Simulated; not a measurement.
# Er3NIn, a composed functional: a self-consistent calculation at fixed positions

Program: an electronic-structure code (development build), plane waves with its own PAW datasets. The cell is a known structure type with other elements put in, at an estimated volume. It was generated, and needn't be a real material.

## Input

Lengths are in Å, energies in eV and positions fractional. Keys for the starting density, mixing and convergence are left out.

```yaml
crystal:
  lattice:
    - [4.82373, 0.0, 0.0]
    - [0.0, 4.82373, 0.0]
    - [0.0, 0.0, 4.82373]
  atoms:
    - { symbol: Er, position: [0.5, 0.5, 0.0], spin: 3.0 }
    - { symbol: Er, position: [0.0, 0.5, 0.5], spin: -3.0 }
    - { symbol: Er, position: [0.5, 0.0, 0.5], spin: 3.0 }
    - { symbol: "N", position: [0.5, 0.5, 0.5] }
    - { symbol: In, position: [0.0, 0.0, 0.0] }
kpoints:
  mp_grid: { grid: [2, 2, 2], shift: [0, 0, 0] }
magnetization:
  spin_polarized: true
scf:
  occupations: { method: gaussian, width: 0.2275 }
hamiltonian:
  pseudopotentials: { kind: paw }
  xc:
    exchange: pbe
    correlation: pbe
    exx: { coeff: 0.26, omega: 0.327 }
basis:
  ecutwfc: 420
```

## Result

The hybrid ran on the mesh above. Its free energy and density were then corrected to a 4×4×4 mesh, by adding the change that a PBE run showed between the two meshes.

- Free energy: -42252.9313 eV per cell, -8450.5863 eV per atom (its zero depends on the PAW datasets)
- Valence electrons: 84
- Spin: collinear
- Total spin moment of the cell: about 3.1 μB

Electrons near each atom are the smooth valence density's integral over a sphere (radii in Å: Er 1.40, N 1.02, In 1.40). The spheres may overlap, only waves up to 11 Å⁻¹ are summed, and the values aren't ionic charges. The spin moments are the program's own, from other spheres that don't overlap.

| Atom | Electrons | Spin moment, μB |
|---|---|---|
| Er 1 | 19.84 | 3.01 |
| Er 2 | 19.84 | -3.02 |
| Er 3 | 19.84 | 3.01 |
| N 4 | 4.85 | -0.01 |
| In 5 | 11.53 | -0.01 |

Long-wave Fourier components of the smooth valence density, as its integral over the cell times exp(-iG·r), in electrons:

| h k l | d, Å | Re | Im |
|---|---|---|---|
| 0 0 1 | 4.824 | -12.2 | 0.00 |
| 0 1 0 | 4.824 | -12.2 | 0.00 |
| 1 0 0 | 4.824 | -12.2 | 0.00 |
| 0 1 1 | 3.411 | -3.19 | 0.00 |
| 0 1 -1 | 3.411 | -3.18 | 0.00 |
| 1 0 1 | 3.411 | -3.19 | 0.00 |
| 1 0 -1 | 3.411 | -3.19 | 0.00 |
| 1 1 0 | 3.411 | -3.19 | 0.00 |
| 1 -1 0 | 3.411 | -3.19 | 0.00 |
| 1 1 1 | 2.785 | 44.6 | 0.00 |
| 1 1 -1 | 2.785 | 44.6 | 0.00 |
| 1 -1 1 | 2.785 | 44.6 | 0.00 |
| 1 -1 -1 | 2.785 | 44.6 | 0.00 |
| 0 0 2 | 2.412 | 45.2 | 0.00 |

This state isn't known to be the ground state. An open f shell has many self-consistent states, and a run often ends in a higher one.
